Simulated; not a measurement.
# S4Pt2Rh2, PBE: a self-consistent calculation at fixed positions

Program: an electronic-structure code (development build), plane waves with its own PAW datasets. The cell is a known structure type with other elements put in, then strained and with its atoms displaced. It was generated, and needn't be a real material.

## Input

Lengths are in Å, energies in eV and positions fractional. Keys for the starting density, mixing and convergence are left out.

```yaml
crystal:
  lattice:
    - [4.219987, -0.161752, -0.079012]
    - [-0.161752, 4.01729, -0.015898]
    - [-0.158613, -0.031915, 8.477112]
  atoms:
    - { symbol: S, position: [0.72346, 0.300388, 0.481869] }
    - { symbol: S, position: [0.223454, 0.760548, 0.485587] }
    - { symbol: S, position: [0.22548, 0.270121, 0.136983] }
    - { symbol: S, position: [0.779106, 0.757788, 0.851448] }
    - { symbol: Pt, position: [0.264672, 0.203917, 0.832407] }
    - { symbol: Pt, position: [0.738772, 0.723357, 0.20411] }
    - { symbol: Rh, position: [0.24484, 0.300634, 0.389976] }
    - { symbol: Rh, position: [0.758261, 0.715838, 0.597276] }
kpoints:
  mp_grid: { grid: [4, 5, 2], shift: [0.5, 0.0, 0.5] }
magnetization:
  spin_polarized: false
scf:
  occupations: { method: fermi_dirac }
  lower_state_search: "off"
hamiltonian:
  pseudopotentials: { kind: paw }
  xc: pbe
basis:
  ecutwfc: 420
```

## Result

- Free energy: -41454.0687 eV per cell, -5181.7586 eV per atom (its zero depends on the PAW datasets)
- Energy extrapolated to zero smearing: -41453.9631 eV per cell
- Valence electrons: 94
- k-points at the start of the run: 20
- Spin: not polarised

Electrons near each atom are the smooth valence density's integral over a sphere (radii in Å: S 1.32, Pt 1.40, Rh 1.40). The spheres may overlap, only waves up to 11 Å⁻¹ are summed, and the values aren't ionic charges.

| Atom | Electrons |
|---|---|
| S 1 | 6.36 |
| S 2 | 6.08 |
| S 3 | 5.30 |
| S 4 | 5.27 |
| Pt 5 | 16.61 |
| Pt 6 | 16.60 |
| Rh 7 | 17.23 |
| Rh 8 | 17.15 |

Long-wave Fourier components of the smooth valence density, as its integral over the cell times exp(-iG·r), in electrons:

| h k l | d, Å | Re | Im |
|---|---|---|---|
| 0 0 1 | 8.472 | -16.1 | -3.37 |
| 0 0 2 | 4.236 | -5.65 | 6.36 |
| 1 0 0 | 4.208 | 0.18 | 0.02 |
| 0 1 0 | 4.008 | -6.43 | 0.97 |
| 1 0 -1 | 3.827 | -4.14 | -3.64 |
| 1 0 1 | 3.713 | 2.19 | -3.36 |
| 0 1 -1 | 3.637 | 3.99 | -10.3 |
| 0 1 1 | 3.609 | 9.85 | 2.99 |
| 1 0 -2 | 3.044 | -29.9 | -1.72 |
| 1 -1 0 | 3.023 | 41.5 | -5.78 |
| 1 0 2 | 2.930 | 31.4 | -2.82 |
| 0 1 -2 | 2.926 | -31.2 | -4.93 |
| 0 1 2 | 2.897 | 27.0 | 0.60 |
| 1 -1 -1 | 2.865 | -7.49 | 0.63 |

This state isn't known to be the ground state.
